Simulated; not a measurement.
# LuZn, PBE: a self-consistent calculation at fixed positions

Program: an electronic-structure code (development build), plane waves with its own PAW datasets. The cell matches entry 1523860 of the Crystallography Open Database, at 0.988 times its volume per atom.

## Input

Lengths are in Å, energies in eV and positions fractional. Keys for the starting density, mixing and convergence are left out.

```yaml
crystal:
  lattice:
    - [3.476459, 0.0, 0.0]
    - [0.0, 3.476459, 0.0]
    - [0.0, 0.0, 3.476459]
  atoms:
    - { symbol: Lu, position: [0.0, 0.0, 0.0] }
    - { symbol: Zn, position: [0.5, 0.5, 0.5] }
kpoints:
  mp_grid: { grid: [5, 5, 5], shift: [0.0, 0.0, 0.0] }
magnetization:
  spin_polarized: false
scf:
  occupations: { method: methfessel_paxton, width: 0.0233 }
  lower_state_search: "off"
hamiltonian:
  pseudopotentials: { kind: paw }
  xc: pbe
basis:
  ecutwfc: 420
```

## Result

- Free energy: -18052.0892 eV per cell, -9026.0446 eV per atom (its zero depends on the PAW datasets)
- Energy extrapolated to zero smearing: -18052.0892 eV per cell
- Valence electrons: 37
- k-points at the start of the run: 10
- Spin: not polarised

Electrons near each atom are the smooth valence density's integral over a sphere (radii in Å: Lu 1.40, Zn 1.40). The spheres may overlap, only waves up to 11 Å⁻¹ are summed, and the values aren't ionic charges.

| Atom | Electrons |
|---|---|
| Lu 1 | 22.81 |
| Zn 2 | 11.30 |

Long-wave Fourier components of the smooth valence density, as its integral over the cell times exp(-iG·r), in electrons:

| h k l | d, Å | Re | Im |
|---|---|---|---|
| 0 0 1 | 3.477 | 9.41 | 0.00 |
| 0 1 0 | 3.477 | 9.41 | 0.00 |
| 1 0 0 | 3.477 | 9.41 | 0.00 |
| 0 1 1 | 2.458 | 22.4 | 0.00 |
| 0 1 -1 | 2.458 | 22.4 | 0.00 |
| 1 0 1 | 2.458 | 22.4 | 0.00 |
| 1 0 -1 | 2.458 | 22.4 | 0.00 |
| 1 1 0 | 2.458 | 22.4 | 0.00 |
| 1 -1 0 | 2.458 | 22.4 | 0.00 |
| 1 1 1 | 2.007 | 6.34 | 0.00 |
| 1 1 -1 | 2.007 | 6.34 | 0.00 |
| 1 -1 1 | 2.007 | 6.34 | 0.00 |
| 1 -1 -1 | 2.007 | 6.34 | 0.00 |
| 0 0 2 | 1.738 | 16.3 | 0.00 |

This state isn't known to be the ground state.
